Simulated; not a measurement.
# P2Ag2K3Sr, PBE: a self-consistent calculation at fixed positions

Program: an electronic-structure code (development build), plane waves with its own PAW datasets. The cell is a crystal's, with a point defect. It was generated, and needn't be a real material.

## Input

Lengths are in Å, energies in eV and positions fractional. Keys for the starting density, mixing and convergence are left out.

```yaml
crystal:
  lattice:
    - [5.02081, 3.916472, -0.024145]
    - [5.003148, -3.893946, -0.022709]
    - [0.028476, 0.001114, -6.076749]
  atoms:
    - { symbol: P, position: [0.258696, 0.736764, 0.779824] }
    - { symbol: P, position: [0.790426, 0.251379, 0.227813] }
    - { symbol: Ag, position: [0.505619, 0.529331, 0.957911] }
    - { symbol: Ag, position: [0.544121, 0.488915, 0.534754] }
    - { symbol: K, position: [0.708703, 0.947853, 0.749509] }
    - { symbol: Sr, position: [0.296606, 0.062123, 0.277221] }
    - { symbol: K, position: [0.962131, 0.721592, 0.230936] }
    - { symbol: K, position: [0.006965, 0.323424, 0.780498] }
kpoints:
  mp_grid: { grid: [3, 3, 3], shift: [0.0, 0.5, 0.5] }
magnetization:
  spin_polarized: false
scf:
  occupations: { method: fermi_dirac }
  lower_state_search: "off"
hamiltonian:
  pseudopotentials: { kind: paw }
  xc: pbe
total_charge: 1
basis:
  ecutwfc: 420
```

## Result

- Free energy: -24858.8499 eV per cell, -3107.3562 eV per atom (its zero depends on the PAW datasets)
- Energy extrapolated to zero smearing: -24858.8496 eV per cell
- Valence electrons: 84
- k-points at the start of the run: 14
- Spin: not polarised

Electrons near each atom are the smooth valence density's integral over a sphere (radii in Å: P 1.39, Ag 1.40, K 1.40, Sr 1.40). The spheres may overlap, only waves up to 11 Å⁻¹ are summed, and the values aren't ionic charges.

| Atom | Electrons |
|---|---|
| P 1 | 4.70 |
| P 2 | 4.24 |
| Ag 3 | 18.31 |
| Ag 4 | 18.03 |
| K 5 | 7.82 |
| Sr 6 | 7.90 |
| K 7 | 7.84 |
| K 8 | 7.85 |

Long-wave Fourier components of the smooth valence density, as its integral over the cell times exp(-iG·r), in electrons:

| h k l | d, Å | Re | Im |
|---|---|---|---|
| 1 0 0 | 6.174 | -22.0 | 6.47 |
| 0 1 0 | 6.147 | -24.6 | 2.00 |
| 0 0 1 | 6.077 | 2.14 | 7.86 |
| 1 1 0 | 5.012 | 24.5 | -7.14 |
| 1 0 1 | 4.344 | -3.23 | -10.6 |
| 0 1 1 | 4.333 | -0.67 | -4.92 |
| 1 0 -1 | 4.318 | 7.27 | 5.37 |
| 0 1 -1 | 4.310 | -2.03 | 12.9 |
| 1 -1 0 | 3.905 | 21.5 | -1.98 |
| 1 1 1 | 3.884 | 2.35 | 6.94 |
| 1 1 -1 | 3.849 | -1.47 | -6.52 |
| 1 -1 1 | 3.286 | -20.6 | 11.2 |
| 1 -1 -1 | 3.285 | 19.2 | 4.12 |
| 2 0 0 | 3.087 | 21.7 | -4.59 |

This state isn't known to be the ground state.
